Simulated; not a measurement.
# Tm2S4Na2Mn2DySi2, r2SCAN: a self-consistent calculation at fixed positions

Program: an electronic-structure code (development build), plane waves with its own PAW datasets. The cell is a stack of two films. It was generated, and needn't be a real material.

## Input

Lengths are in Å, energies in eV and positions fractional. Keys for the starting density, mixing and convergence are left out.

```yaml
crystal:
  lattice:
    - [3.831072, -0.01496, 0.01753]
    - [1.938955, -5.946121, -0.0451]
    - [0.050071, 0.09828, 10.759812]
  atoms:
    - { symbol: Tm, position: [0.031396, 0.428031, 0.034979] }
    - { symbol: Tm, position: [0.565478, 0.336956, 0.360819] }
    - { symbol: S, position: [0.648282, 0.175692, 0.12895] }
    - { symbol: S, position: [0.181481, 0.085296, 0.45184] }
    - { symbol: S, position: [0.942761, 0.594063, 0.283155] }
    - { symbol: S, position: [0.478557, 0.525554, 0.613314] }
    - { symbol: Na, position: [0.307839, 0.885426, 0.206095] }
    - { symbol: Na, position: [0.846737, 0.805578, 0.532968] }
    - { symbol: Mn, position: [0.893534, 0.878582, 0.797878] }
    - { symbol: Mn, position: [0.32439, 0.011671, 0.948035] }
    - { symbol: Dy, position: [0.178462, 0.334245, 0.722566] }
    - { symbol: Si, position: [0.478645, 0.677981, 0.835059] }
    - { symbol: Si, position: [0.7231, 0.240752, 0.913418] }
kpoints:
  mp_grid: { grid: [5, 3, 2], shift: [0.0, 0.0, 0.0] }
magnetization:
  spin_polarized: false
scf:
  occupations: { method: gaussian, width: 0.01 }
  lower_state_search: standard
hamiltonian:
  pseudopotentials: { kind: paw }
  xc: r2scan
basis:
  ecutwfc: 500
```

## Result

- Free energy: -52151.9701 eV per cell, -4011.6900 eV per atom (its zero depends on the PAW datasets)
- Energy extrapolated to zero smearing: -52151.9689 eV per cell
- Valence electrons: 146
- k-points at the start of the run: 16
- Spin: not polarised

Electrons near each atom are the smooth valence density's integral over a sphere (radii in Å: Tm 1.40, S 1.32, Na 1.40, Mn 1.40, Dy 1.40, Si 1.40). The spheres may overlap, only waves up to 11 Å⁻¹ are summed, and the values aren't ionic charges.

| Atom | Electrons |
|---|---|
| Tm 1 | 21.24 |
| Tm 2 | 20.98 |
| S 3 | 5.53 |
| S 4 | 5.43 |
| S 5 | 5.49 |
| S 6 | 5.63 |
| Na 7 | 8.44 |
| Na 8 | 8.43 |
| Mn 9 | 14.67 |
| Mn 10 | 14.80 |
| Dy 11 | 18.13 |
| Si 12 | 3.68 |
| Si 13 | 3.98 |

Long-wave Fourier components of the smooth valence density, as its integral over the cell times exp(-iG·r), in electrons:

| h k l | d, Å | Re | Im |
|---|---|---|---|
| 0 0 1 | 10.758 | 14.0 | 6.33 |
| 0 1 0 | 5.938 | -9.14 | -23.7 |
| 0 0 2 | 5.379 | -1.22 | 14.0 |
| 0 1 -1 | 5.239 | 14.0 | -10.7 |
| 0 1 1 | 5.159 | -1.57 | 6.82 |
| 0 1 -2 | 4.023 | -6.61 | -13.6 |
| 0 1 2 | 3.951 | 5.85 | 7.85 |
| 1 1 0 | 3.654 | -19.2 | 6.63 |
| 1 0 0 | 3.637 | 10.2 | -11.6 |
| 0 0 3 | 3.586 | 19.1 | -17.3 |
| 1 1 1 | 3.464 | -28.6 | -37.6 |
| 1 0 1 | 3.461 | 24.4 | 4.28 |
| 1 1 -1 | 3.457 | -15.0 | -0.90 |
| 1 0 -1 | 3.431 | 9.01 | -33.0 |

This state isn't known to be the ground state.
